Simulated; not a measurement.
# VLu3N, PBE: a self-consistent calculation at fixed positions

Program: an electronic-structure code (development build), plane waves with its own PAW datasets. The cell is a known structure type with other elements put in, at an estimated volume. It was generated, and needn't be a real material.

## Input

Lengths are in Å, energies in eV and positions fractional. Keys for the starting density, mixing and convergence are left out.

```yaml
crystal:
  lattice:
    - [4.516274, 0.0, 0.0]
    - [0.0, 4.516274, 0.0]
    - [0.0, 0.0, 4.516274]
  atoms:
    - { symbol: V, position: [0.0, 0.0, 0.0] }
    - { symbol: Lu, position: [0.5, 0.5, 0.0] }
    - { symbol: Lu, position: [0.0, 0.5, 0.5] }
    - { symbol: Lu, position: [0.5, 0.0, 0.5] }
    - { symbol: "N", position: [0.5, 0.5, 0.5] }
kpoints:
  mp_grid: { grid: [4, 4, 4], shift: [0.0, 0.0, 0.0] }
magnetization:
  spin_polarized: false
scf:
  occupations: { method: fermi_dirac }
  lower_state_search: "off"
hamiltonian:
  pseudopotentials: { kind: paw }
  xc: pbe
basis:
  ecutwfc: 420
```

## Result

- Free energy: -47495.2106 eV per cell, -9499.0421 eV per atom (its zero depends on the PAW datasets)
- Energy extrapolated to zero smearing: -47495.0825 eV per cell
- Valence electrons: 93
- k-points at the start of the run: 10
- Spin: not polarised

Electrons near each atom are the smooth valence density's integral over a sphere (radii in Å: V 1.40, Lu 1.40, N 1.02). The spheres may overlap, only waves up to 11 Å⁻¹ are summed, and the values aren't ionic charges.

| Atom | Electrons |
|---|---|
| V 1 | 11.91 |
| Lu 2 | 23.18 |
| Lu 3 | 23.18 |
| Lu 4 | 23.18 |
| N 5 | 5.08 |

Long-wave Fourier components of the smooth valence density, as its integral over the cell times exp(-iG·r), in electrons:

| h k l | d, Å | Re | Im |
|---|---|---|---|
| 0 0 1 | 4.516 | -14.5 | 0.00 |
| 0 1 0 | 4.516 | -14.5 | 0.00 |
| 1 0 0 | 4.516 | -14.5 | 0.00 |
| 0 1 1 | 3.193 | -5.50 | 0.00 |
| 0 1 -1 | 3.193 | -5.50 | 0.00 |
| 1 0 1 | 3.193 | -5.50 | 0.00 |
| 1 0 -1 | 3.193 | -5.50 | 0.00 |
| 1 1 0 | 3.193 | -5.50 | 0.00 |
| 1 -1 0 | 3.193 | -5.50 | 0.00 |
| 1 1 1 | 2.607 | 51.4 | 0.00 |
| 1 1 -1 | 2.607 | 51.4 | 0.00 |
| 1 -1 1 | 2.607 | 51.4 | 0.00 |
| 1 -1 -1 | 2.607 | 51.4 | 0.00 |
| 0 0 2 | 2.258 | 51.4 | 0.00 |

This state isn't known to be the ground state.
